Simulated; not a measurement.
# Lu2Be4, a composed functional: a self-consistent calculation at fixed positions

Program: an electronic-structure code (development build), plane waves with its own PAW datasets. The cell is a known structure type with other elements put in, at an estimated volume. It was generated, and needn't be a real material.

## Input

Lengths are in Å, energies in eV and positions fractional. Keys for the starting density, mixing and convergence are left out.

```yaml
crystal:
  lattice:
    - [0.0, 3.30168, 3.30168]
    - [3.30168, 0.0, 3.30168]
    - [3.30168, 3.30168, 0.0]
  atoms:
    - { symbol: Lu, position: [0.0, 0.0, 0.0] }
    - { symbol: Lu, position: [0.25, 0.25, 0.25] }
    - { symbol: Be, position: [0.625, 0.625, 0.625] }
    - { symbol: Be, position: [0.125, 0.625, 0.625] }
    - { symbol: Be, position: [0.625, 0.625, 0.125] }
    - { symbol: Be, position: [0.625, 0.125, 0.625] }
kpoints:
  mp_grid: { grid: [5, 5, 5], shift: [0.0, 0.0, 0.0] }
magnetization:
  spin_polarized: false
scf:
  occupations: { method: fermi_dirac }
  lower_state_search: "off"
hamiltonian:
  pseudopotentials: { kind: paw }
  xc:
    exchange: { pbe: { weight: 1.0, kappa: 0.57, mu: 0.1365 } }
    correlation: pbesol
basis:
  ecutwfc: 420
```

## Result

- Free energy: -29614.0138 eV per cell, -4935.6690 eV per atom (its zero depends on the PAW datasets)
- Energy extrapolated to zero smearing: -29613.9666 eV per cell
- Valence electrons: 58
- k-points at the start of the run: 10
- Spin: not polarised

Electrons near each atom are the smooth valence density's integral over a sphere (radii in Å: Lu 1.40, Be 1.31). The spheres may overlap, only waves up to 11 Å⁻¹ are summed, and the values aren't ionic charges.

| Atom | Electrons |
|---|---|
| Lu 1 | 23.36 |
| Lu 2 | 23.36 |
| Be 3 | 2.19 |
| Be 4 | 2.19 |
| Be 5 | 2.19 |
| Be 6 | 2.19 |

Long-wave Fourier components of the smooth valence density, as its integral over the cell times exp(-iG·r), in electrons:

| h k l | d, Å | Re | Im |
|---|---|---|---|
| 0 0 1 | 3.812 | 18.0 | -18.0 |
| 0 1 0 | 3.812 | 18.0 | -18.0 |
| 1 0 0 | 3.812 | 18.0 | -18.0 |
| 1 1 1 | 3.812 | 18.0 | 18.0 |
| 0 1 -1 | 2.335 | 28.8 | 0.00 |
| 1 0 -1 | 2.335 | 28.8 | 0.00 |
| 1 1 2 | 2.335 | 28.8 | 0.00 |
| 1 2 1 | 2.335 | 28.8 | 0.00 |
| 1 -1 0 | 2.335 | 28.8 | 0.00 |
| 2 1 1 | 2.335 | 28.8 | 0.00 |
| 0 1 2 | 1.991 | 12.6 | 12.6 |
| 0 2 1 | 1.991 | 12.6 | 12.6 |
| 1 0 2 | 1.991 | 12.6 | 12.6 |
| 1 -1 1 | 1.991 | 12.6 | -12.6 |

This state isn't known to be the ground state.
